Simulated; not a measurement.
# LaBAl2Co2, HSE06: a self-consistent calculation at fixed positions

Program: an electronic-structure code (development build), plane waves with its own PAW datasets. The cell is a known structure type with other elements put in, then strained and with its atoms displaced. It was generated, and needn't be a real material.

## Input

Lengths are in Å, energies in eV and positions fractional. Keys for the starting density, mixing and convergence are left out.

```yaml
crystal:
  lattice:
    - [3.933391, -0.113918, -0.019956]
    - [-0.113918, 3.920966, -0.088699]
    - [-0.026832, -0.119262, 5.51314]
  atoms:
    - { symbol: La, position: [0.001285, 0.004786, 0.498732] }
    - { symbol: B, position: [0.999148, 0.006796, 0.999265] }
    - { symbol: Al, position: [0.506901, 0.494426, 0.254491] }
    - { symbol: Al, position: [0.502723, 0.492754, 0.746803] }
    - { symbol: Co, position: [5.1e-05, 0.503571, 0.997976] }
    - { symbol: Co, position: [0.506555, 0.00489, 0.005203] }
kpoints:
  mp_grid: { grid: [3, 3, 2], shift: [0, 0, 0] }
magnetization:
  spin_polarized: false
scf:
  occupations: { method: cold, width: 0.0136 }
hamiltonian:
  pseudopotentials: { kind: paw }
  xc: hse06
basis:
  ecutwfc: 420
```

## Result

The hybrid ran on the mesh above. Its free energy and density were then corrected to a 5×5×3 mesh, by adding the change that a PBE run showed between the two meshes.

- Free energy: -17735.9518 eV per cell, -2955.9920 eV per atom (its zero depends on the PAW datasets)
- Valence electrons: 54
- k-points at the start of the run: 10
- Spin: not polarised

Electrons near each atom are the smooth valence density's integral over a sphere (radii in Å: La 1.40, B 1.15, Al 1.40, Co 1.39). The spheres may overlap, only waves up to 11 Å⁻¹ are summed, and the values aren't ionic charges.

| Atom | Electrons |
|---|---|
| La 1 | 8.33 |
| B 2 | 3.09 |
| Al 3 | 2.48 |
| Al 4 | 2.46 |
| Co 5 | 17.40 |
| Co 6 | 17.40 |

Long-wave Fourier components of the smooth valence density, as its integral over the cell times exp(-iG·r), in electrons:

| h k l | d, Å | Re | Im |
|---|---|---|---|
| 0 0 1 | 5.509 | 25.4 | -0.36 |
| 1 0 0 | 3.928 | 5.43 | 0.62 |
| 0 1 0 | 3.913 | 5.41 | -0.48 |
| 0 1 -1 | 3.260 | -3.00 | 0.60 |
| 1 0 -1 | 3.216 | -2.95 | 0.01 |
| 1 0 1 | 3.180 | -2.81 | 1.16 |
| 0 1 1 | 3.125 | -2.81 | -0.67 |
| 1 -1 0 | 2.857 | -19.1 | -0.08 |
| 0 0 2 | 2.754 | 27.9 | -0.41 |
| 1 1 0 | 2.695 | -19.0 | 0.99 |
| 1 -1 1 | 2.561 | -25.0 | 0.07 |
| 1 -1 -1 | 2.512 | -24.6 | -0.35 |
| 1 1 -1 | 2.459 | -24.2 | 0.93 |
| 1 1 1 | 2.384 | -23.5 | 1.31 |

This state isn't known to be the ground state.
